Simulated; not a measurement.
# Cu2Sc2O8, a composed functional: a self-consistent calculation at fixed positions

Program: an electronic-structure code (development build), plane waves with its own PAW datasets. The cell is a known structure type with other elements put in, at an estimated volume. It was generated, and needn't be a real material.

## Input

Lengths are in Å, energies in eV and positions fractional. Keys for the starting density, mixing and convergence are left out.

```yaml
crystal:
  lattice:
    - [-3.36482945, 3.36482945, 3.04299373]
    - [3.36482945, -3.36482945, 3.04299373]
    - [3.36482945, 3.36482945, -3.04299373]
  atoms:
    - { symbol: Cu, position: [0.625, 0.375, 0.25] }
    - { symbol: Cu, position: [0.375, 0.625, 0.75] }
    - { symbol: Sc, position: [0.125, 0.875, 0.25] }
    - { symbol: Sc, position: [0.875, 0.125, 0.75] }
    - { symbol: O, position: [0.8038, 0.7467, 0.4429] }
    - { symbol: O, position: [0.7467, 0.8038, 0.9429] }
    - { symbol: O, position: [0.8038, 0.3609, 0.0571] }
    - { symbol: O, position: [0.3609, 0.8038, 0.5571] }
    - { symbol: O, position: [0.1962, 0.6391, 0.9429] }
    - { symbol: O, position: [0.2533, 0.1962, 0.0571] }
    - { symbol: O, position: [0.1962, 0.2533, 0.5571] }
    - { symbol: O, position: [0.6391, 0.1962, 0.4429] }
kpoints:
  mp_grid: { grid: [4, 4, 4], shift: [0.5, 0.5, 0.5] }
magnetization:
  spin_polarized: false
scf:
  occupations: { method: gaussian, width: 0.0131 }
  lower_state_search: "off"
hamiltonian:
  pseudopotentials: { kind: paw }
  xc: { exchange: { pbe: 0.84, rpbe: 0.16 }, correlation: pbesol }
basis:
  ecutwfc: 420
```

## Result

- Free energy: -22087.8091 eV per cell, -1840.6508 eV per atom (its zero depends on the PAW datasets)
- Energy extrapolated to zero smearing: -22087.8087 eV per cell
- Valence electrons: 108
- k-points at the start of the run: 11
- Spin: not polarised

Electrons near each atom are the smooth valence density's integral over a sphere (radii in Å: Cu 1.40, Sc 1.40, O 0.95). The spheres may overlap, only waves up to 11 Å⁻¹ are summed, and the values aren't ionic charges.

| Atom | Electrons |
|---|---|
| Cu 1 | 21.22 |
| Cu 2 | 21.22 |
| Sc 3 | 9.84 |
| Sc 4 | 9.84 |
| O 5 | 5.65 |
| O 6 | 5.65 |
| O 7 | 5.65 |
| O 8 | 5.65 |
| O 9 | 5.65 |
| O 10 | 5.65 |
| O 11 | 5.65 |
| O 12 | 5.65 |

Long-wave Fourier components of the smooth valence density, as its integral over the cell times exp(-iG·r), in electrons:

| h k l | d, Å | Re | Im |
|---|---|---|---|
| 1 0 -1 | 4.514 | -11.6 | 0.00 |
| 0 1 0 | 4.514 | -11.6 | 0.00 |
| 0 1 -1 | 4.514 | 11.6 | 0.00 |
| 1 0 0 | 4.514 | -11.6 | 0.00 |
| 1 -1 1 | 3.365 | -48.1 | 0.00 |
| 1 -1 -1 | 3.365 | 48.1 | 0.00 |
| 0 1 1 | 2.698 | -20.6 | 0.00 |
| 0 1 -2 | 2.698 | 20.6 | 0.00 |
| 1 0 1 | 2.698 | 20.6 | 0.00 |
| 1 0 -2 | 2.698 | 20.6 | 0.00 |
| 1 -2 0 | 2.698 | 20.6 | 0.00 |
| 1 -2 1 | 2.698 | 20.6 | 0.00 |
| 2 -1 0 | 2.698 | 20.6 | 0.00 |
| 2 -1 -1 | 2.698 | -20.6 | 0.00 |

This state isn't known to be the ground state.
